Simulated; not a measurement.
# Sn2O4, r2SCAN: a self-consistent calculation at fixed positions

Program: an electronic-structure code (development build), plane waves with its own PAW datasets. The cell matches entry 5000224 of the Crystallography Open Database, at 0.981 times its volume per atom.

## Input

Lengths are in Å, energies in eV and positions fractional. Keys for the starting density, mixing and convergence are left out.

```yaml
crystal:
  lattice:
    - [4.70616895, 0.0, 0.0]
    - [0.0, 4.70616895, 0.0]
    - [0.0, 0.0, 3.16427024]
  atoms:
    - { symbol: Sn, position: [0.0, 0.0, 0.0] }
    - { symbol: Sn, position: [0.5, 0.5, 0.5] }
    - { symbol: O, position: [0.307, 0.307, 0.0] }
    - { symbol: O, position: [0.193, 0.807, 0.5] }
    - { symbol: O, position: [0.693, 0.693, 0.0] }
    - { symbol: O, position: [0.807, 0.193, 0.5] }
kpoints:
  mp_grid: { grid: [4, 4, 6], shift: [0.0, 0.0, 0.5] }
magnetization:
  spin_polarized: false
scf:
  occupations: { method: fermi_dirac }
  lower_state_search: "off"
hamiltonian:
  pseudopotentials: { kind: paw }
  xc: r2scan
basis:
  ecutwfc: 500
```

## Result

- Free energy: -14352.3619 eV per cell, -2392.0603 eV per atom (its zero depends on the PAW datasets)
- Energy extrapolated to zero smearing: -14352.3619 eV per cell
- Valence electrons: 52
- k-points at the start of the run: 18
- Spin: not polarised

Electrons near each atom are the smooth valence density's integral over a sphere (radii in Å: Sn 1.40, O 0.95). The spheres may overlap, only waves up to 11 Å⁻¹ are summed, and the values aren't ionic charges.

| Atom | Electrons |
|---|---|
| Sn 1 | 12.79 |
| Sn 2 | 12.79 |
| O 3 | 5.84 |
| O 4 | 5.84 |
| O 5 | 5.84 |
| O 6 | 5.84 |

Long-wave Fourier components of the smooth valence density, as its integral over the cell times exp(-iG·r), in electrons:

| h k l | d, Å | Re | Im |
|---|---|---|---|
| 1 1 0 | 3.328 | 19.6 | 0.00 |
| 1 -1 0 | 3.328 | 19.6 | 0.00 |
| 0 1 1 | 2.626 | 8.55 | 0.00 |
| 0 1 -1 | 2.626 | 8.55 | 0.00 |
| 1 0 1 | 2.626 | 8.55 | 0.00 |
| 1 0 -1 | 2.626 | 8.55 | 0.00 |
| 0 2 0 | 2.353 | 1.81 | 0.00 |
| 2 0 0 | 2.353 | 1.81 | 0.00 |
| 1 1 1 | 2.293 | -12.8 | 0.00 |
| 1 1 -1 | 2.293 | -12.8 | 0.00 |
| 1 -1 1 | 2.293 | 12.8 | 0.00 |
| 1 -1 -1 | 2.293 | 12.8 | 0.00 |
| 1 2 0 | 2.105 | 8.10 | 0.00 |
| 1 -2 0 | 2.105 | -8.10 | 0.00 |

This state isn't known to be the ground state.
